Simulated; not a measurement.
# Rh2BaB2, PBE: a self-consistent calculation at fixed positions

Program: an electronic-structure code (development build), plane waves with its own PAW datasets. The cell matches entry 7209430 of the Crystallography Open Database, at 1.010 times its volume per atom.

## Input

Lengths are in Å, energies in eV and positions fractional. Keys for the starting density, mixing and convergence are left out.

```yaml
crystal:
  lattice:
    - [0.0, 3.928357, 0.0]
    - [3.928357, 0.0, 0.0]
    - [1.964178, 1.964178, -5.644191]
  atoms:
    - { symbol: Rh, position: [0.75, 0.25, 0.5] }
    - { symbol: Rh, position: [0.25, 0.75, 0.5] }
    - { symbol: Ba, position: [0.0, 0.0, 0.0] }
    - { symbol: B, position: [0.319, 0.319, 0.362] }
    - { symbol: B, position: [0.681, 0.681, 0.638] }
kpoints:
  mp_grid: { grid: [5, 5, 3], shift: [0.5, 0.5, 0.5] }
magnetization:
  spin_polarized: false
scf:
  occupations: { method: fermi_dirac }
  lower_state_search: "off"
hamiltonian:
  pseudopotentials: { kind: paw }
  xc: pbe
basis:
  ecutwfc: 420
```

## Result

- Free energy: -19069.5907 eV per cell, -3813.9181 eV per atom (its zero depends on the PAW datasets)
- Energy extrapolated to zero smearing: -19069.5599 eV per cell
- Valence electrons: 50
- k-points at the start of the run: 24
- Spin: not polarised

Electrons near each atom are the smooth valence density's integral over a sphere (radii in Å: Rh 1.40, Ba 1.40, B 1.15). The spheres may overlap, only waves up to 11 Å⁻¹ are summed, and the values aren't ionic charges.

| Atom | Electrons |
|---|---|
| Rh 1 | 16.69 |
| Rh 2 | 16.69 |
| Ba 3 | 7.39 |
| B 4 | 2.97 |
| B 5 | 2.97 |

Long-wave Fourier components of the smooth valence density, as its integral over the cell times exp(-iG·r), in electrons:

| h k l | d, Å | Re | Im |
|---|---|---|---|
| 0 0 1 | 5.644 | -25.7 | 0.00 |
| 0 1 0 | 3.710 | 3.24 | 0.00 |
| 0 1 1 | 3.710 | 3.24 | 0.00 |
| 1 0 0 | 3.710 | 3.24 | 0.00 |
| 1 0 1 | 3.710 | 3.24 | 0.00 |
| 0 0 2 | 2.822 | 22.6 | 0.00 |
| 1 1 1 | 2.778 | -14.6 | 0.00 |
| 1 -1 0 | 2.778 | -14.6 | 0.00 |
| 0 1 2 | 2.717 | 4.94 | 0.00 |
| 0 1 -1 | 2.717 | 4.94 | 0.00 |
| 1 0 2 | 2.717 | 4.94 | 0.00 |
| 1 0 -1 | 2.717 | 4.94 | 0.00 |
| 1 1 0 | 2.492 | 18.9 | 0.00 |
| 1 1 2 | 2.492 | 18.9 | 0.00 |

This state isn't known to be the ground state.
